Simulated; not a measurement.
# F6PtMn, r2SCAN: a self-consistent calculation at fixed positions

Program: an electronic-structure code (development build), plane waves with its own PAW datasets. The cell matches entry 1536610 of the Crystallography Open Database, at 1.006 times its volume per atom.

## Input

Lengths are in Å, energies in eV and positions fractional. Keys for the starting density, mixing and convergence are left out.

```yaml
crystal:
  lattice:
    - [2.5499595, 1.47222338, 4.75257344]
    - [-2.5499595, 1.47222338, 4.75257344]
    - [0.0, -2.94443674, 4.75257344]
  atoms:
    - { symbol: F, position: [0.239, 0.649, 0.872] }
    - { symbol: F, position: [0.872, 0.239, 0.649] }
    - { symbol: F, position: [0.649, 0.872, 0.239] }
    - { symbol: F, position: [0.761, 0.351, 0.128] }
    - { symbol: F, position: [0.128, 0.761, 0.351] }
    - { symbol: F, position: [0.351, 0.128, 0.761] }
    - { symbol: Pt, position: [0.0, 0.0, 0.0] }
    - { symbol: Mn, position: [0.5, 0.5, 0.5] }
kpoints:
  mp_grid: { grid: [4, 4, 4], shift: [0.0, 0.0, 0.0] }
magnetization:
  spin_polarized: true
scf:
  occupations: { method: fermi_dirac, width: 0.0717 }
hamiltonian:
  pseudopotentials: { kind: paw }
  xc: r2scan
basis:
  ecutwfc: 500
```

## Result

- Free energy: -21298.4945 eV per cell, -2662.3118 eV per atom (its zero depends on the PAW datasets)
- Energy extrapolated to zero smearing: -21298.4945 eV per cell
- Valence electrons: 75
- k-points at the start of the run: 14
- Spin: collinear
- Total spin moment of the cell: about 5.0 μB

Electrons near each atom are the smooth valence density's integral over a sphere (radii in Å: F 0.96, Pt 1.40, Mn 1.40). The spheres may overlap, only waves up to 11 Å⁻¹ are summed, and the values aren't ionic charges. The spin moments are the program's own, from other spheres that don't overlap.

| Atom | Electrons | Spin moment, μB |
|---|---|---|
| F 1 | 6.79 | 0.03 |
| F 2 | 6.79 | 0.03 |
| F 3 | 6.79 | 0.03 |
| F 4 | 6.79 | 0.03 |
| F 5 | 6.79 | 0.03 |
| F 6 | 6.79 | 0.03 |
| Pt 7 | 17.92 | 0.11 |
| Mn 8 | 14.25 | 4.11 |

Long-wave Fourier components of the smooth valence density, as its integral over the cell times exp(-iG·r), in electrons:

| h k l | d, Å | Re | Im |
|---|---|---|---|
| 1 1 1 | 4.753 | 4.10 | 0.00 |
| 0 1 0 | 4.219 | 3.48 | 0.00 |
| 1 0 0 | 4.219 | 3.48 | 0.00 |
| 0 0 1 | 4.219 | 3.48 | 0.00 |
| 1 1 0 | 3.755 | 30.3 | 0.00 |
| 0 1 1 | 3.755 | 30.3 | 0.00 |
| 1 0 1 | 3.755 | 30.3 | 0.00 |
| 1 2 1 | 2.774 | 14.2 | 0.00 |
| 2 1 1 | 2.774 | 14.2 | 0.00 |
| 1 1 2 | 2.774 | 14.2 | 0.00 |
| 0 1 -1 | 2.550 | 5.03 | 0.00 |
| 1 -1 0 | 2.550 | 5.03 | 0.00 |
| 1 0 -1 | 2.550 | 5.03 | 0.00 |
| 2 2 1 | 2.396 | -1.49 | 0.00 |

This state isn't known to be the ground state.
